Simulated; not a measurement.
# O4Ge2, r2SCAN: a self-consistent calculation at fixed positions

Program: an electronic-structure code (development build), plane waves with its own PAW datasets. The cell matches entry 1525831 of the Crystallography Open Database, at 0.975 times its volume per atom.

## Input

Lengths are in Å, energies in eV and positions fractional. Keys for the starting density, mixing and convergence are left out.

```yaml
crystal:
  lattice:
    - [4.34645984, 0.0, 0.0]
    - [0.0, 4.34645984, 0.0]
    - [0.0, 0.0, 2.83930769]
  atoms:
    - { symbol: O, position: [0.3059, 0.3059, 0.0] }
    - { symbol: O, position: [0.1941, 0.8059, 0.5] }
    - { symbol: O, position: [0.6941, 0.6941, 0.0] }
    - { symbol: O, position: [0.8059, 0.1941, 0.5] }
    - { symbol: Ge, position: [0.0, 0.0, 0.0] }
    - { symbol: Ge, position: [0.5, 0.5, 0.5] }
kpoints:
  mp_grid: { grid: [4, 4, 6], shift: [0.5, 0.5, 0.0] }
magnetization:
  spin_polarized: false
scf:
  occupations: { method: gaussian, width: 0.0172 }
  lower_state_search: "off"
hamiltonian:
  pseudopotentials: { kind: paw }
  xc: r2scan
basis:
  ecutwfc: 500
```

## Result

- Free energy: -10880.5756 eV per cell, -1813.4293 eV per atom (its zero depends on the PAW datasets)
- Energy extrapolated to zero smearing: -10880.5756 eV per cell
- Valence electrons: 52
- k-points at the start of the run: 12
- Spin: not polarised

Electrons near each atom are the smooth valence density's integral over a sphere (radii in Å: O 0.95, Ge 1.40). The spheres may overlap, only waves up to 11 Å⁻¹ are summed, and the values aren't ionic charges.

| Atom | Electrons |
|---|---|
| O 1 | 5.91 |
| O 2 | 5.91 |
| O 3 | 5.91 |
| O 4 | 5.91 |
| Ge 5 | 14.72 |
| Ge 6 | 14.72 |

Long-wave Fourier components of the smooth valence density, as its integral over the cell times exp(-iG·r), in electrons:

| h k l | d, Å | Re | Im |
|---|---|---|---|
| 1 1 0 | 3.073 | 21.2 | 0.00 |
| 1 -1 0 | 3.073 | 21.2 | 0.00 |
| 0 1 1 | 2.377 | 11.3 | 0.00 |
| 0 1 -1 | 2.377 | 11.3 | 0.00 |
| 1 0 1 | 2.377 | 11.3 | 0.00 |
| 1 0 -1 | 2.377 | 11.3 | 0.00 |
| 0 2 0 | 2.173 | 5.29 | 0.00 |
| 2 0 0 | 2.173 | 5.29 | 0.00 |
| 1 1 1 | 2.086 | -11.5 | 0.00 |
| 1 1 -1 | 2.086 | -11.5 | 0.00 |
| 1 -1 1 | 2.086 | 11.5 | 0.00 |
| 1 -1 -1 | 2.086 | 11.5 | 0.00 |
| 1 2 0 | 1.944 | 7.23 | 0.00 |
| 1 -2 0 | 1.944 | -7.23 | 0.00 |

This state isn't known to be the ground state.
